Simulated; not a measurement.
# As2KSc, ωPBEh: a self-consistent calculation at fixed positions

Program: an electronic-structure code (development build), plane waves with its own PAW datasets. The cell is a known structure type with other elements put in, then strained and with its atoms displaced. It was generated, and needn't be a real material.

## Input

Lengths are in Å, energies in eV and positions fractional. Keys for the starting density, mixing and convergence are left out.

```yaml
crystal:
  lattice:
    - [1.97484, 3.58455, -0.177167]
    - [-2.167589, 3.695834, -0.025878]
    - [-0.209737, -2.639097, 7.215673]
  atoms:
    - { symbol: As, position: [0.245096, 0.26635, 0.796326] }
    - { symbol: As, position: [0.738529, 0.781482, 0.194827] }
    - { symbol: K, position: [0.448539, 0.492572, 0.494652] }
    - { symbol: Sc, position: [0.001213, 0.034983, 0.004137] }
kpoints:
  mp_grid: { grid: [3, 3, 2], shift: [0, 0, 0] }
magnetization:
  spin_polarized: false
scf:
  occupations: { method: fermi_dirac }
hamiltonian:
  pseudopotentials: { kind: paw }
  xc: wpbeh
basis:
  ecutwfc: 420
```

## Result

The hybrid ran on the mesh above. Its free energy and density were then corrected to a 5×5×3 mesh, by adding the change that a PBE run showed between the two meshes.

- Free energy: -13392.3431 eV per cell, -3348.0858 eV per atom (its zero depends on the PAW datasets)
- Valence electrons: 50
- k-points at the start of the run: 10
- Spin: not polarised

Electrons near each atom are the smooth valence density's integral over a sphere (radii in Å: As 1.40, K 1.40, Sc 1.40). The spheres may overlap, only waves up to 11 Å⁻¹ are summed, and the values aren't ionic charges.

| Atom | Electrons |
|---|---|
| As 1 | 13.95 |
| As 2 | 14.02 |
| K 3 | 7.90 |
| Sc 4 | 9.45 |

Long-wave Fourier components of the smooth valence density, as its integral over the cell times exp(-iG·r), in electrons:

| h k l | d, Å | Re | Im |
|---|---|---|---|
| 0 0 1 | 7.124 | 10.6 | -0.28 |
| 0 1 0 | 3.650 | 2.24 | -2.02 |
| 1 1 -1 | 3.616 | -6.10 | -2.44 |
| 0 0 2 | 3.562 | -5.18 | -1.00 |
| 0 1 -1 | 3.439 | -7.67 | 2.36 |
| 1 0 -1 | 3.428 | -8.51 | 1.25 |
| 1 0 0 | 3.408 | 1.04 | -1.85 |
| 1 1 0 | 3.376 | -9.64 | 2.60 |
| 1 1 -2 | 3.092 | 27.2 | -2.08 |
| 0 1 1 | 3.086 | 30.9 | -3.56 |
| 1 0 -2 | 2.845 | -9.91 | -0.93 |
| 1 0 1 | 2.811 | 28.3 | 2.88 |
| 0 1 -2 | 2.738 | -10.7 | 1.56 |
| 1 1 1 | 2.688 | -4.06 | -2.82 |

This state isn't known to be the ground state.
